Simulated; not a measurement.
# Cu2O4B2, LDA +U: a self-consistent calculation at fixed positions

Program: an electronic-structure code (development build), plane waves with its own PAW datasets. The cell is a known structure type with other elements put in, at an estimated volume. It was generated, and needn't be a real material.

## Input

Lengths are in Å, energies in eV and positions fractional. Keys for the starting density, mixing and convergence are left out.

```yaml
crystal:
  lattice:
    - [1.38659371, 2.40164813, 0.0]
    - [-1.38659371, 2.40164813, 0.0]
    - [0.0, 0.0, 10.53728272]
  atoms:
    - { symbol: Cu, position: [0.3333, 0.3334, 0.25] }
    - { symbol: Cu, position: [0.6666, 0.6667, 0.75] }
    - { symbol: O, position: [0.3333, 0.3334, 0.0882] }
    - { symbol: O, position: [0.6666, 0.6667, 0.5882] }
    - { symbol: O, position: [0.3333, 0.3334, 0.4118] }
    - { symbol: O, position: [0.6667, 0.6667, 0.9118] }
    - { symbol: B, position: [0.0, 0.0, 0.0] }
    - { symbol: B, position: [0.0, 0.0, 0.5] }
kpoints:
  mp_grid: { grid: [7, 7, 2], shift: [0.0, 0.0, 0.5] }
magnetization:
  spin_polarized: true
scf:
  occupations: { method: fermi_dirac }
hamiltonian:
  pseudopotentials: { kind: paw }
  xc: lda
  hubbard:
    projectors: all-electron-ortho-atomic
    sites:
      - { species: Cu, l: d, u_eff: 6.11 }
      - { species: O, l: p, u_eff: 0.0 }
    v: [{ species: [Cu, O], l: [d, p], v: 1.57, r_cut: 2.046 }]
basis:
  ecutwfc: 420
```

## Result

- Free energy: -15626.3367 eV per cell, -1953.2921 eV per atom (its zero depends on the PAW datasets)
- Energy extrapolated to zero smearing: -15626.3367 eV per cell
- Valence electrons: 68
- k-points at the start of the run: 49
- Spin: collinear, with every site's spin moment under 0.01 μB

Electrons near each atom are the smooth valence density's integral over a sphere (radii in Å: Cu 1.40, O 0.95, B 1.15). The spheres may overlap, only waves up to 11 Å⁻¹ are summed, and the values aren't ionic charges.

| Atom | Electrons |
|---|---|
| Cu 1 | 19.93 |
| Cu 2 | 19.93 |
| O 3 | 5.74 |
| O 4 | 5.74 |
| O 5 | 5.74 |
| O 6 | 5.74 |
| B 7 | 2.63 |
| B 8 | 2.63 |

Long-wave Fourier components of the smooth valence density, as the integral over the cell of the density times exp(-iG·r), in electrons:

| h k l | d, Å | Re | Im |
|---|---|---|---|
| 0 0 2 | 5.269 | -20.6 | 0.00 |
| 0 0 4 | 2.634 | 19.6 | 0.00 |
| 0 1 0 | 2.402 | -19.0 | 0.01 |
| 1 0 0 | 2.402 | -19.0 | -0.01 |
| 1 1 0 | 2.402 | -19.0 | 0.00 |
| 0 1 1 | 2.342 | -28.6 | 0.01 |
| 0 1 -1 | 2.342 | 28.6 | -0.01 |
| 1 0 1 | 2.342 | -28.6 | -0.01 |
| 1 0 -1 | 2.342 | 28.6 | 0.01 |
| 1 1 1 | 2.342 | 28.6 | 0.00 |
| 1 1 -1 | 2.342 | -28.6 | 0.00 |
| 0 1 2 | 2.185 | 10.2 | 0.00 |
| 0 1 -2 | 2.185 | 10.2 | 0.00 |
| 1 0 2 | 2.185 | 10.2 | 0.00 |

This state isn't known to be the ground state.
